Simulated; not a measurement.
# Pb6Ho, PBE: a self-consistent calculation at fixed positions

Program: an electronic-structure code (development build), plane waves with its own PAW datasets. The cell is a crystal's, with a point defect. It was generated, and needn't be a real material.

## Input

Lengths are in Å, energies in eV and positions fractional. Keys for the starting density, mixing and convergence are left out.

```yaml
crystal:
  lattice:
    - [8.920518, -0.191214, -0.01135]
    - [-0.095607, 4.723166, -0.050247]
    - [-0.005675, -0.050247, 4.69988]
  atoms:
    - { symbol: Pb, position: [0.984758, 0.467432, 0.511848] }
    - { symbol: Pb, position: [0.500045, 0.498162, 0.463661] }
    - { symbol: Pb, position: [0.235446, 0.994212, 0.50984] }
    - { symbol: Pb, position: [0.756186, 0.017791, 0.484775] }
    - { symbol: Pb, position: [0.275121, 0.496776, 0.970286] }
    - { symbol: Pb, position: [0.769756, 0.470393, 0.016832] }
    - { symbol: Ho, position: [0.005241, 0.012007, 0.013692] }
kpoints:
  mp_grid: { grid: [2, 4, 4], shift: [0.5, 0.5, 0.5] }
magnetization:
  spin_polarized: false
scf:
  occupations: { method: fermi_dirac }
  lower_state_search: "off"
hamiltonian:
  pseudopotentials: { kind: paw }
  xc: pbe
basis:
  ecutwfc: 420
```

## Result

- Free energy: -82754.7969 eV per cell, -11822.1138 eV per atom (its zero depends on the PAW datasets)
- Energy extrapolated to zero smearing: -82754.4116 eV per cell
- Valence electrons: 105
- k-points at the start of the run: 16
- Spin: not polarised

Electrons near each atom are the smooth valence density's integral over a sphere (radii in Å: Pb 1.40, Ho 1.40). The spheres may overlap, only waves up to 11 Å⁻¹ are summed, and the values aren't ionic charges.

| Atom | Electrons |
|---|---|
| Pb 1 | 12.22 |
| Pb 2 | 12.03 |
| Pb 3 | 12.11 |
| Pb 4 | 12.14 |
| Pb 5 | 12.08 |
| Pb 6 | 12.16 |
| Ho 7 | 19.07 |

Long-wave Fourier components of the smooth valence density, as its integral over the cell times exp(-iG·r), in electrons:

| h k l | d, Å | Re | Im |
|---|---|---|---|
| 1 0 0 | 8.915 | 20.9 | 0.69 |
| 0 1 0 | 4.719 | -3.63 | -6.52 |
| 0 0 1 | 4.699 | -3.82 | -2.58 |
| 2 0 0 | 4.457 | -2.91 | 5.44 |
| 1 -1 0 | 4.245 | 15.0 | 1.99 |
| 1 0 -1 | 4.162 | 10.1 | -2.44 |
| 1 0 1 | 4.152 | 18.6 | -0.17 |
| 1 1 0 | 4.101 | 21.1 | -4.65 |
| 0 1 -1 | 3.366 | -1.98 | 0.53 |
| 2 -1 0 | 3.310 | -3.18 | -7.27 |
| 0 1 1 | 3.295 | -2.31 | -1.32 |
| 2 0 -1 | 3.239 | -0.73 | 5.58 |
| 2 0 1 | 3.229 | -1.30 | 0.05 |
| 1 -1 1 | 3.178 | 12.2 | -2.96 |

This state isn't known to be the ground state.
